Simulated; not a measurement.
# Ce4Sn2Zn9Ge, a composed functional: a self-consistent calculation at fixed positions

Program: an electronic-structure code (development build), plane waves with its own PAW datasets. The cell is a crystal's, with a point defect. It was generated, and needn't be a real material.

## Input

Lengths are in Å, energies in eV and positions fractional. Keys for the starting density, mixing and convergence are left out.

```yaml
crystal:
  lattice:
    - [4.48509, -0.008828, -0.024505]
    - [2.258848, -8.299166, -0.003184]
    - [0.049525, 0.009925, -9.101852]
  atoms:
    - { symbol: Ce, position: [0.772305, 0.410932, 0.762091] }
    - { symbol: Ce, position: [0.202896, 0.591192, 0.250279] }
    - { symbol: Ce, position: [0.991942, 0.99479, 0.988432] }
    - { symbol: Ce, position: [0.022547, 0.998833, 0.496248] }
    - { symbol: Sn, position: [0.450024, 0.121974, 0.752961] }
    - { symbol: Sn, position: [0.566244, 0.885171, 0.257777] }
    - { symbol: Zn, position: [0.158304, 0.625702, 0.889332] }
    - { symbol: Zn, position: [0.804616, 0.376019, 0.412186] }
    - { symbol: Zn, position: [0.824657, 0.360591, 0.094768] }
    - { symbol: Zn, position: [0.183274, 0.62822, 0.610858] }
    - { symbol: Zn, position: [0.331742, 0.305982, 0.984571] }
    - { symbol: Ge, position: [0.658212, 0.709293, 0.485902] }
    - { symbol: Zn, position: [0.64054, 0.684676, 0.022281] }
    - { symbol: Zn, position: [0.344476, 0.324316, 0.519389] }
    - { symbol: Zn, position: [0.590218, 0.80495, 0.732233] }
    - { symbol: Zn, position: [0.36701, 0.212205, 0.259337] }
kpoints:
  mp_grid: { grid: [4, 2, 2], shift: [0.0, 0.5, 0.5] }
magnetization:
  spin_polarized: false
scf:
  occupations: { method: fermi_dirac }
  lower_state_search: "off"
hamiltonian:
  pseudopotentials: { kind: paw }
  xc:
    exchange: { pbe: { weight: 1.0, kappa: 0.873, mu: 0.1312 } }
    correlation: { pbe: { weight: 1.0, beta: 0.0762 } }
basis:
  ecutwfc: 420
```

## Result

- Free energy: -71554.4318 eV per cell, -4472.1520 eV per atom (its zero depends on the PAW datasets)
- Energy extrapolated to zero smearing: -71553.9437 eV per cell
- Valence electrons: 198
- k-points at the start of the run: 8
- Spin: not polarised

Electrons near each atom are the smooth valence density's integral over a sphere (radii in Å: Ce 1.40, Sn 1.40, Zn 1.40, Ge 1.40). The spheres may overlap, only waves up to 11 Å⁻¹ are summed, and the values aren't ionic charges.

| Atom | Electrons |
|---|---|
| Ce 1 | 9.37 |
| Ce 2 | 9.32 |
| Ce 3 | 9.23 |
| Ce 4 | 9.26 |
| Sn 5 | 12.45 |
| Sn 6 | 12.45 |
| Zn 7 | 11.34 |
| Zn 8 | 11.27 |
| Zn 9 | 11.31 |
| Zn 10 | 11.37 |
| Zn 11 | 11.44 |
| Ge 12 | 13.11 |
| Zn 13 | 11.32 |
| Zn 14 | 11.42 |
| Zn 15 | 11.27 |
| Zn 16 | 11.20 |

Long-wave Fourier components of the smooth valence density, as its integral over the cell times exp(-iG·r), in electrons:

| h k l | d, Å | Re | Im |
|---|---|---|---|
| 0 0 1 | 9.101 | -3.70 | 2.45 |
| 0 1 0 | 8.295 | -19.5 | 1.65 |
| 0 1 -1 | 6.137 | 7.65 | -3.81 |
| 0 1 1 | 6.124 | -9.18 | -5.16 |
| 0 0 2 | 4.551 | 11.4 | 1.49 |
| 1 1 0 | 4.334 | -26.2 | -0.19 |
| 1 0 0 | 4.325 | -22.7 | -0.27 |
| 0 2 0 | 4.147 | -26.7 | 3.55 |
| 0 1 -2 | 3.993 | -20.1 | -1.99 |
| 0 1 2 | 3.986 | -14.7 | 0.89 |
| 1 1 1 | 3.928 | -7.64 | 2.78 |
| 1 0 1 | 3.923 | 10.1 | -1.66 |
| 1 1 -1 | 3.898 | 11.5 | -1.37 |
| 1 0 -1 | 3.890 | -1.92 | -0.33 |

This state isn't known to be the ground state.
